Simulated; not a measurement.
# MoS2Cr, PBE: a self-consistent calculation at fixed positions

Program: an electronic-structure code (development build), plane waves with its own PAW datasets. The cell is a known structure type with other elements put in, at an estimated volume. It was generated, and needn't be a real material.

## Input

Lengths are in Å, energies in eV and positions fractional. Keys for the starting density, mixing and convergence are left out.

```yaml
crystal:
  lattice:
    - [1.68861028, 2.92475829, 0.0]
    - [-1.68861028, 2.92475829, 0.0]
    - [0.0, -1.94983853, 6.62465873]
  atoms:
    - { symbol: Mo, position: [0.0, 0.0, 0.0], spin: 2, spin_axis: [1.0, 0.0, 0.0] }
    - { symbol: S, position: [0.142, 0.142, 0.426] }
    - { symbol: S, position: [0.26, 0.26, 0.78] }
    - { symbol: Cr, position: [0.858, 0.858, 0.574], spin: 3, spin_axis: [1.0, 0.0, 0.0] }
kpoints:
  mp_grid: { grid: [6, 6, 3], shift: [0.0, 0.0, 0.0] }
magnetization:
  noncollinear: true
  spin_orbit: false
  spin_spiral: { q: [0.0, 0.0, 0.0] }
scf:
  occupations: { method: fermi_dirac }
hamiltonian:
  pseudopotentials: { kind: paw }
  xc: pbe
basis:
  ecutwfc: 420
```

## Result

- Free energy: -10137.3428 eV per cell, -2534.3357 eV per atom (its zero depends on the PAW datasets)
- Energy extrapolated to zero smearing: -10137.2815 eV per cell
- Valence electrons: 40
- k-points at the start of the run: 34
- Spin: spinor wavefunctions

Electrons near each atom are the smooth valence density's integral over a sphere (radii in Å: Mo 1.40, S 1.32, Cr 1.40). The spheres may overlap, only waves up to 11 Å⁻¹ are summed, and the values aren't ionic charges. The spin moments are the program's own, under a smooth weight round each atom that overlaps its neighbours', so an atom can show some of a neighbour's spin and they needn't add up to the total. Each is in the spiral's frame at its atom.

| Atom | Electrons | Spin moment (x, y, z), μB |
|---|---|---|
| Mo 1 | 12.51 | 0.18, 0.00, 0.00 |
| S 2 | 5.78 | 0.05, 0.00, 0.00 |
| S 3 | 5.85 | 0.02, 0.00, 0.00 |
| Cr 4 | 14.22 | 0.96, 0.00, 0.00 |

Long-wave Fourier components of the smooth valence density, as its integral over the cell times exp(-iG·r), in electrons:

| h k l | d, Å | Re | Im |
|---|---|---|---|
| 0 0 1 | 6.625 | -2.74 | 8.33 |
| 0 0 2 | 3.312 | 13.5 | -4.35 |
| 1 0 0 | 2.894 | 14.5 | 2.89 |
| 0 1 0 | 2.894 | 14.5 | 2.89 |
| 1 1 -1 | 2.894 | 14.5 | -2.89 |
| 1 0 -1 | 2.806 | 2.45 | -6.86 |
| 0 1 -1 | 2.806 | 2.45 | -6.86 |
| 1 1 0 | 2.806 | 2.45 | 6.86 |
| 1 0 1 | 2.521 | -1.22 | -3.05 |
| 0 1 1 | 2.521 | -1.22 | -3.05 |
| 1 1 -2 | 2.521 | -1.22 | 3.05 |
| 1 0 -2 | 2.356 | 2.94 | 7.45 |
| 0 1 -2 | 2.356 | 2.94 | 7.45 |
| 1 1 1 | 2.356 | 2.94 | -7.45 |

This state isn't known to be the ground state.
